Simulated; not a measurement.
# Dy2Ge2Pr2, a composed functional: a self-consistent calculation at fixed positions

Program: an electronic-structure code (development build), plane waves with its own PAW datasets. The cell is a known structure type with other elements put in, at an estimated volume. It was generated, and needn't be a real material.

## Input

Lengths are in Å, energies in eV and positions fractional. Keys for the starting density, mixing and convergence are left out.

```yaml
crystal:
  lattice:
    - [4.33711, 0.0, 0.0]
    - [0.0, 4.33711, 0.0]
    - [0.0, 0.0, 8.234007]
  atoms:
    - { symbol: Dy, position: [0.75, 0.25, 0.0] }
    - { symbol: Dy, position: [0.25, 0.75, 0.0] }
    - { symbol: Ge, position: [0.25, 0.25, 0.237] }
    - { symbol: Ge, position: [0.75, 0.75, 0.763] }
    - { symbol: Pr, position: [0.25, 0.25, 0.652] }
    - { symbol: Pr, position: [0.75, 0.75, 0.348] }
kpoints:
  mp_grid: { grid: [4, 4, 3], shift: [0.0, 0.0, 0.0] }
magnetization:
  spin_polarized: false
scf:
  occupations: { method: gaussian, width: 0.0495 }
  lower_state_search: "off"
hamiltonian:
  pseudopotentials: { kind: paw }
  xc: { exchange: { pbe: 0.49, rpw86: 0.51 }, correlation: lyp }
basis:
  ecutwfc: 420
```

## Result

- Free energy: -43792.2683 eV per cell, -7298.7114 eV per atom (its zero depends on the PAW datasets)
- Energy extrapolated to zero smearing: -43792.2362 eV per cell
- Valence electrons: 94
- k-points at the start of the run: 12
- Spin: not polarised

Electrons near each atom are the smooth valence density's integral over a sphere (radii in Å: Dy 1.40, Ge 1.40, Pr 1.40). The spheres may overlap, only waves up to 11 Å⁻¹ are summed, and the values aren't ionic charges.

| Atom | Electrons |
|---|---|
| Dy 1 | 18.12 |
| Dy 2 | 18.12 |
| Ge 3 | 13.12 |
| Ge 4 | 13.12 |
| Pr 5 | 10.43 |
| Pr 6 | 10.43 |

Long-wave Fourier components of the smooth valence density, as its integral over the cell times exp(-iG·r), in electrons:

| h k l | d, Å | Re | Im |
|---|---|---|---|
| 0 0 1 | 8.234 | 26.1 | 0.00 |
| 0 0 2 | 4.117 | 2.62 | 0.00 |
| 0 1 1 | 3.837 | -9.85 | 0.00 |
| 0 1 -1 | 3.837 | 9.85 | 0.00 |
| 1 0 1 | 3.837 | -9.85 | 0.00 |
| 1 0 -1 | 3.837 | 9.85 | 0.00 |
| 1 1 0 | 3.067 | -5.49 | 0.00 |
| 1 -1 0 | 3.067 | 5.49 | 0.00 |
| 0 1 2 | 2.986 | -13.6 | 0.00 |
| 0 1 -2 | 2.986 | 13.6 | 0.00 |
| 1 0 2 | 2.986 | -13.6 | 0.00 |
| 1 0 -2 | 2.986 | 13.6 | 0.00 |
| 1 1 1 | 2.874 | 29.1 | 0.00 |
| 1 1 -1 | 2.874 | 29.1 | 0.00 |

A later search on this cell and these settings reached a state 3.6 meV per atom lower, so the state above isn't the ground state.
